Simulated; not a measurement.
# K4O4Ag4, a composed functional: a self-consistent calculation at fixed positions

Program: an electronic-structure code (development build), plane waves with its own PAW datasets. The cell is a known structure type with other elements put in, at an estimated volume, with no exact symmetry. It was generated, and needn't be a real material.

## Input

Lengths are in Å, energies in eV and positions fractional. Keys for the starting density, mixing and convergence are left out.

```yaml
crystal:
  lattice:
    - [0.11746261, -0.04017217, 5.54017334]
    - [4.99105248, -5.04801652, 2.91328964]
    - [4.97651106, 5.15093872, -2.69987236]
  atoms:
    - { symbol: K, position: [0.767978, 0.193396, 0.176204] }
    - { symbol: K, position: [0.037558, 0.17399, 0.802492] }
    - { symbol: K, position: [0.758032, 0.825319, 0.81103] }
    - { symbol: K, position: [0.399716, 0.825724, 0.165522] }
    - { symbol: O, position: [0.244855, 0.197509, 0.191588] }
    - { symbol: O, position: [0.521027, 0.205614, 0.797385] }
    - { symbol: O, position: [0.25762, 0.811925, 0.79976] }
    - { symbol: O, position: [0.936118, 0.800259, 0.202671] }
    - { symbol: Ag, position: [0.380515, 0.216224, 0.497502] }
    - { symbol: Ag, position: [0.392228, 0.517232, 0.784637] }
    - { symbol: Ag, position: [0.118606, 0.795805, 0.511308] }
    - { symbol: Ag, position: [0.083554, 0.508712, 0.196829] }
kpoints:
  mp_grid: { grid: [4, 3, 3], shift: [0.5, 0.5, 0.0] }
magnetization:
  spin_polarized: false
scf:
  occupations: { method: fermi_dirac, width: 0.1296 }
  lower_state_search: "off"
hamiltonian:
  pseudopotentials: { kind: paw }
  xc:
    exchange: { pbe: { weight: 1.0, kappa: 1.18, mu: 0.1097 } }
    correlation: pbe
basis:
  ecutwfc: 420
```

## Result

- Free energy: -38284.2308 eV per cell, -3190.3526 eV per atom (its zero depends on the PAW datasets)
- Energy extrapolated to zero smearing: -38284.2298 eV per cell
- Valence electrons: 136
- k-points at the start of the run: 18
- Spin: not polarised

Electrons near each atom are the smooth valence density's integral over a sphere (radii in Å: K 1.40, O 0.95, Ag 1.40). The spheres may overlap, only waves up to 11 Å⁻¹ are summed, and the values aren't ionic charges.

| Atom | Electrons |
|---|---|
| K 1 | 7.86 |
| K 2 | 7.88 |
| K 3 | 7.86 |
| K 4 | 7.87 |
| O 5 | 5.49 |
| O 6 | 5.49 |
| O 7 | 5.56 |
| O 8 | 5.51 |
| Ag 9 | 18.02 |
| Ag 10 | 18.09 |
| Ag 11 | 18.07 |
| Ag 12 | 18.09 |

Long-wave Fourier components of the smooth valence density, as the integral over the cell of the density times exp(-iG·r), in electrons:

| h k l | d, Å | Re | Im |
|---|---|---|---|
| 0 0 1 | 7.186 | -5.07 | 2.52 |
| 0 1 0 | 7.038 | -5.09 | 1.92 |
| 0 1 -1 | 5.078 | -7.35 | 0.19 |
| 0 1 1 | 4.980 | -11.8 | 2.22 |
| 1 1 0 | 4.929 | 2.66 | 33.3 |
| 1 1 -1 | 4.892 | 0.47 | -40.0 |
| 1 0 0 | 4.830 | 3.18 | -40.1 |
| 1 0 -1 | 4.753 | -0.54 | 41.1 |
| 0 0 2 | 3.593 | -27.0 | -6.93 |
| 1 1 1 | 3.552 | -2.08 | 10.4 |
| 1 2 -1 | 3.542 | 2.31 | -8.44 |
| 1 2 0 | 3.539 | 0.36 | 8.73 |
| 1 0 1 | 3.531 | 3.20 | -6.67 |
| 0 2 0 | 3.519 | -26.9 | -1.05 |

This state isn't known to be the ground state.
